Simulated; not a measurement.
# Ce2Pd2Si4, r2SCAN: a self-consistent calculation at fixed positions

Program: an electronic-structure code (development build), plane waves with its own PAW datasets. The cell is a known structure type with other elements put in, then strained and with its atoms displaced. It was generated, and needn't be a real material.

## Input

Lengths are in Å, energies in eV and positions fractional. Keys for the starting density, mixing and convergence are left out.

```yaml
crystal:
  lattice:
    - [4.15045, -0.047989, -0.093616]
    - [2.168775, -8.55655, -0.091185]
    - [0.092525, -0.022499, -4.318843]
  atoms:
    - { symbol: Ce, position: [0.119868, 0.788376, 0.73238], spin: 1.0 }
    - { symbol: Ce, position: [0.872408, 0.230387, 0.256928], spin: -1.0 }
    - { symbol: Pd, position: [0.312367, 0.369181, 0.710515], spin: 1.0 }
    - { symbol: Pd, position: [0.635668, 0.637928, 0.277369], spin: -1.0 }
    - { symbol: Si, position: [0.769947, 0.537881, 0.782474] }
    - { symbol: Si, position: [0.251903, 0.513189, 0.239741] }
    - { symbol: Si, position: [0.497429, 0.086258, 0.774621] }
    - { symbol: Si, position: [0.496183, 0.910205, 0.24313] }
kpoints:
  mp_grid: { grid: [5, 2, 4], shift: [0.0, 0.0, 0.5] }
magnetization:
  spin_polarized: true
scf:
  occupations: { method: fermi_dirac }
hamiltonian:
  pseudopotentials: { kind: paw }
  xc: r2scan
basis:
  ecutwfc: 500
```

## Result

- Free energy: -29712.5658 eV per cell, -3714.0707 eV per atom (its zero depends on the PAW datasets)
- Energy extrapolated to zero smearing: -29712.4712 eV per cell
- Valence electrons: 76
- k-points at the start of the run: 20
- Spin: collinear
- Total spin moment of the cell: about -0.1 μB

Electrons near each atom are the smooth valence density's integral over a sphere (radii in Å: Ce 1.40, Pd 1.40, Si 1.40). The spheres may overlap, only waves up to 11 Å⁻¹ are summed, and the values aren't ionic charges. The spin moments are the program's own, from other spheres that don't overlap.

| Atom | Electrons | Spin moment, μB |
|---|---|---|
| Ce 1 | 9.38 | 0.78 |
| Ce 2 | 9.29 | -0.87 |
| Pd 3 | 17.67 | 0.00 |
| Pd 4 | 18.01 | 0.01 |
| Si 5 | 3.74 | 0.01 |
| Si 6 | 3.85 | 0.00 |
| Si 7 | 3.31 | 0.01 |
| Si 8 | 3.40 | 0.00 |

Long-wave Fourier components of the smooth valence density, as its integral over the cell times exp(-iG·r), in electrons:

| h k l | d, Å | Re | Im |
|---|---|---|---|
| 0 1 0 | 8.531 | -19.6 | 1.44 |
| 0 0 1 | 4.316 | -6.15 | -0.27 |
| 0 2 0 | 4.265 | -10.8 | 0.49 |
| 1 1 0 | 4.050 | -0.62 | -1.46 |
| 1 0 0 | 4.009 | -8.62 | -2.31 |
| 0 1 1 | 3.866 | 12.6 | 0.77 |
| 0 1 -1 | 3.836 | -5.67 | -0.26 |
| 1 2 0 | 3.387 | 17.7 | 2.89 |
| 1 -1 0 | 3.316 | 16.1 | 4.06 |
| 0 2 1 | 3.048 | -22.2 | 0.01 |
| 1 1 1 | 3.022 | -25.4 | -4.33 |
| 0 2 -1 | 3.019 | 25.1 | -2.67 |
| 1 0 1 | 2.998 | 24.9 | 5.11 |
| 1 1 -1 | 2.889 | 25.6 | 2.46 |

This state isn't known to be the ground state. An open f shell has many self-consistent states, and a run often ends in a higher one.
